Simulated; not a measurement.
# C2SiH4Br, PBE: a self-consistent calculation at fixed positions

Program: an electronic-structure code (development build), plane waves with its own PAW datasets. The system is an isolated atom, molecule or cluster in a periodic box.

## Input

Lengths are in Å, energies in eV and positions fractional. Keys for the starting density, mixing and convergence are left out.

```yaml
crystal:
  lattice:
    - [12.175064, 0.0, 0.0]
    - [0.0, 13.574719, 0.0]
    - [0.0, 0.0, 13.562877]
  atoms:
    - { symbol: C, position: [0.534199753, 0.571536393, 0.505015283] }
    - { symbol: C, position: [0.584554908, 0.507342551, 0.593148286], spin: 1.0 }
    - { symbol: Si, position: [0.448589838, 0.515673837, 0.43353829] }
    - { symbol: H, position: [0.569139908, 0.638201557, 0.492010594] }
    - { symbol: H, position: [0.525452866, 0.494822482, 0.645837468] }
    - { symbol: H, position: [0.618323814, 0.431633598, 0.559665151] }
    - { symbol: H, position: [0.400600912, 0.578364939, 0.354162532] }
    - { symbol: Br, position: [0.381676186, 0.361798443, 0.459308311] }
kpoints:
  mp_grid: { grid: [1, 1, 1], shift: [0.0, 0.0, 0.0] }
magnetization:
  spin_polarized: true
scf:
  occupations: { method: gaussian, width: 0.1886 }
hamiltonian:
  pseudopotentials: { kind: paw }
  xc: pbe
basis:
  ecutwfc: 420
```

## Result

- Free energy: -3980.9898 eV per cell, -497.6237 eV per atom (its zero depends on the PAW datasets)
- Energy extrapolated to zero smearing: -3980.9898 eV per cell
- Valence electrons: 23
- k-points at the start of the run: 1
- Spin: collinear
- Total spin moment of the cell: about 1.0 μB

Electrons near each atom are the smooth valence density's integral over a sphere (radii in Å: C 1.06, Si 1.40, H 0.66, Br 1.40). The spheres may overlap, only waves up to 11 Å⁻¹ are summed, and the values aren't ionic charges. The spin moments are the program's own, from other spheres that don't overlap.

| Atom | Electrons | Spin moment, μB |
|---|---|---|
| C 1 | 4.38 | 0.00 |
| C 2 | 4.07 | 0.15 |
| Si 3 | 4.19 | 0.01 |
| H 4 | 0.95 | 0.01 |
| H 5 | 0.95 | 0.00 |
| H 6 | 0.76 | 0.00 |
| H 7 | 0.70 | 0.01 |
| Br 8 | 6.08 | 0.00 |

Long-wave Fourier components of the smooth valence density, as its integral over the cell times exp(-iG·r), in electrons:

| h k l | d, Å | Re | Im |
|---|---|---|---|
| 0 1 0 | 13.575 | -18.8 | -2.09 |
| 0 0 1 | 13.563 | -20.1 | -0.58 |
| 1 0 0 | 12.175 | -18.8 | -2.18 |
| 0 1 1 | 9.595 | 15.6 | 1.84 |
| 0 1 -1 | 9.595 | 17.0 | 2.14 |
| 1 1 0 | 9.064 | 12.2 | 1.46 |
| 1 -1 0 | 9.064 | 19.0 | -0.10 |
| 1 0 1 | 9.060 | 13.0 | 2.21 |
| 1 0 -1 | 9.060 | 19.8 | 1.76 |
| 1 1 1 | 7.536 | -7.01 | -0.48 |
| 1 1 -1 | 7.536 | -13.6 | -2.30 |
| 1 -1 1 | 7.536 | -14.4 | -0.21 |
| 1 -1 -1 | 7.536 | -19.1 | 0.42 |
| 0 2 0 | 6.787 | 9.73 | 1.07 |

This state isn't known to be the ground state.
